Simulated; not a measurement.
# Ti2O4, PBE0: a self-consistent calculation at fixed positions

Program: an electronic-structure code (development build), plane waves with its own PAW datasets. The cell is a known structure type with other elements put in, then strained and with its atoms displaced. It was generated, and needn't be a real material.

## Input

Lengths are in Å, energies in eV and positions fractional. Keys for the starting density, mixing and convergence are left out.

```yaml
crystal:
  lattice:
    - [4.721333, -0.034597, 0.016292]
    - [-0.034597, 4.717872, 0.011198]
    - [0.009457, 0.0065, 2.758437]
  atoms:
    - { symbol: Ti, position: [0.0325, 0.966766, 0.965707], spin: 1.0 }
    - { symbol: Ti, position: [0.520708, 0.506954, 0.49467], spin: 1.0 }
    - { symbol: O, position: [0.315671, 0.276469, 0.986396] }
    - { symbol: O, position: [0.195005, 0.762936, 0.496754] }
    - { symbol: O, position: [0.692543, 0.708396, 0.017637] }
    - { symbol: O, position: [0.826911, 0.176789, 0.544734] }
kpoints:
  mp_grid: { grid: [2, 2, 4], shift: [0, 0, 0] }
magnetization:
  spin_polarized: true
scf:
  occupations: { method: fermi_dirac, width: 0.0113 }
hamiltonian:
  pseudopotentials: { kind: paw }
  xc: pbe0
basis:
  ecutwfc: 420
```

## Result

The hybrid ran on the mesh above. Its free energy and density were then corrected to a 4×4×6 mesh, by adding the change that a PBE run showed between the two meshes.

- Free energy: -7275.6950 eV per cell, -1212.6158 eV per atom (its zero depends on the PAW datasets)
- Valence electrons: 48
- k-points at the start of the run: 12
- Spin: collinear, with every site's spin moment under 0.01 μB

Electrons near each atom are the smooth valence density's integral over a sphere (radii in Å: Ti 1.40, O 0.95). The spheres may overlap, only waves up to 11 Å⁻¹ are summed, and the values aren't ionic charges.

| Atom | Electrons |
|---|---|
| Ti 1 | 12.37 |
| Ti 2 | 12.00 |
| O 3 | 5.78 |
| O 4 | 5.90 |
| O 5 | 5.88 |
| O 6 | 5.77 |

Long-wave Fourier components of the smooth valence density, as its integral over the cell times exp(-iG·r), in electrons:

| h k l | d, Å | Re | Im |
|---|---|---|---|
| 1 0 0 | 4.721 | 0.18 | -0.88 |
| 0 1 0 | 4.718 | 0.40 | 2.66 |
| 1 -1 0 | 3.362 | 16.9 | -2.49 |
| 1 1 0 | 3.313 | 16.6 | -0.29 |
| 0 0 1 | 2.758 | 0.00 | 2.22 |
| 1 0 1 | 2.389 | 5.42 | 0.47 |
| 0 1 1 | 2.386 | 9.25 | 2.25 |
| 0 1 -1 | 2.376 | 6.20 | -1.64 |
| 1 0 -1 | 2.374 | 5.44 | -3.34 |
| 2 0 0 | 2.360 | 0.60 | -2.85 |
| 0 2 0 | 2.359 | -1.66 | -1.18 |
| 1 -1 1 | 2.134 | 10.6 | -2.99 |
| 1 -1 -1 | 2.131 | 11.1 | -3.50 |
| 1 1 1 | 2.128 | -12.2 | 1.85 |

This state isn't known to be the ground state. A hybrid can settle in a wrong state on a partly filled d or f shell, so these values are doubtful.
